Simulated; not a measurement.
# Pt2Si2Gd2, revPBE: a self-consistent calculation at fixed positions

Program: an electronic-structure code (development build), plane waves with its own PAW datasets. The cell is a known structure type with other elements put in, then strained and with its atoms displaced. It was generated, and needn't be a real material.

## Input

Lengths are in Å, energies in eV and positions fractional. Keys for the starting density, mixing and convergence are left out.

```yaml
crystal:
  lattice:
    - [4.151363, -0.000718, -0.015039]
    - [-0.000718, 4.216877, -0.018572]
    - [-0.023735, -0.029311, 6.441722]
  atoms:
    - { symbol: Pt, position: [0.758004, 0.246481, 0.995354] }
    - { symbol: Pt, position: [0.249061, 0.764783, 0.99357] }
    - { symbol: Si, position: [0.256509, 0.221502, 0.168673] }
    - { symbol: Si, position: [0.73789, 0.760977, 0.822851] }
    - { symbol: Gd, position: [0.238067, 0.238143, 0.667754] }
    - { symbol: Gd, position: [0.756417, 0.732189, 0.322648] }
kpoints:
  mp_grid: { grid: [4, 4, 3], shift: [0.0, 0.0, 0.5] }
magnetization:
  spin_polarized: false
scf:
  occupations: { method: fermi_dirac }
  lower_state_search: "off"
hamiltonian:
  pseudopotentials: { kind: paw }
  xc: revpbe
basis:
  ecutwfc: 420
```

## Result

- Free energy: -45011.3956 eV per cell, -7501.8993 eV per atom (its zero depends on the PAW datasets)
- Energy extrapolated to zero smearing: -45010.5539 eV per cell
- Valence electrons: 80
- k-points at the start of the run: 26
- Spin: not polarised

Electrons near each atom are the smooth valence density's integral over a sphere (radii in Å: Pt 1.40, Si 1.40, Gd 1.40). The spheres may overlap, only waves up to 11 Å⁻¹ are summed, and the values aren't ionic charges.

| Atom | Electrons |
|---|---|
| Pt 1 | 17.52 |
| Pt 2 | 17.56 |
| Si 3 | 4.10 |
| Si 4 | 4.06 |
| Gd 5 | 15.95 |
| Gd 6 | 15.95 |

Long-wave Fourier components of the smooth valence density, as its integral over the cell times exp(-iG·r), in electrons:

| h k l | d, Å | Re | Im |
|---|---|---|---|
| 0 0 1 | 6.441 | 20.2 | 0.75 |
| 0 1 0 | 4.217 | 1.65 | -0.08 |
| 1 0 0 | 4.151 | 2.03 | 0.01 |
| 0 1 -1 | 3.543 | -16.3 | -1.36 |
| 0 1 1 | 3.514 | 19.8 | 2.41 |
| 1 0 -1 | 3.501 | -18.3 | 0.22 |
| 1 0 1 | 3.478 | 18.2 | 0.85 |
| 0 0 2 | 3.221 | 8.64 | 0.74 |
| 1 -1 0 | 2.959 | 1.34 | -1.94 |
| 1 1 0 | 2.958 | -1.31 | -3.72 |
| 1 1 -1 | 2.700 | 27.1 | -1.21 |
| 1 -1 1 | 2.690 | -29.1 | -0.49 |
| 1 -1 -1 | 2.688 | -26.0 | 1.14 |
| 1 1 1 | 2.676 | 28.0 | 0.77 |

This state isn't known to be the ground state.
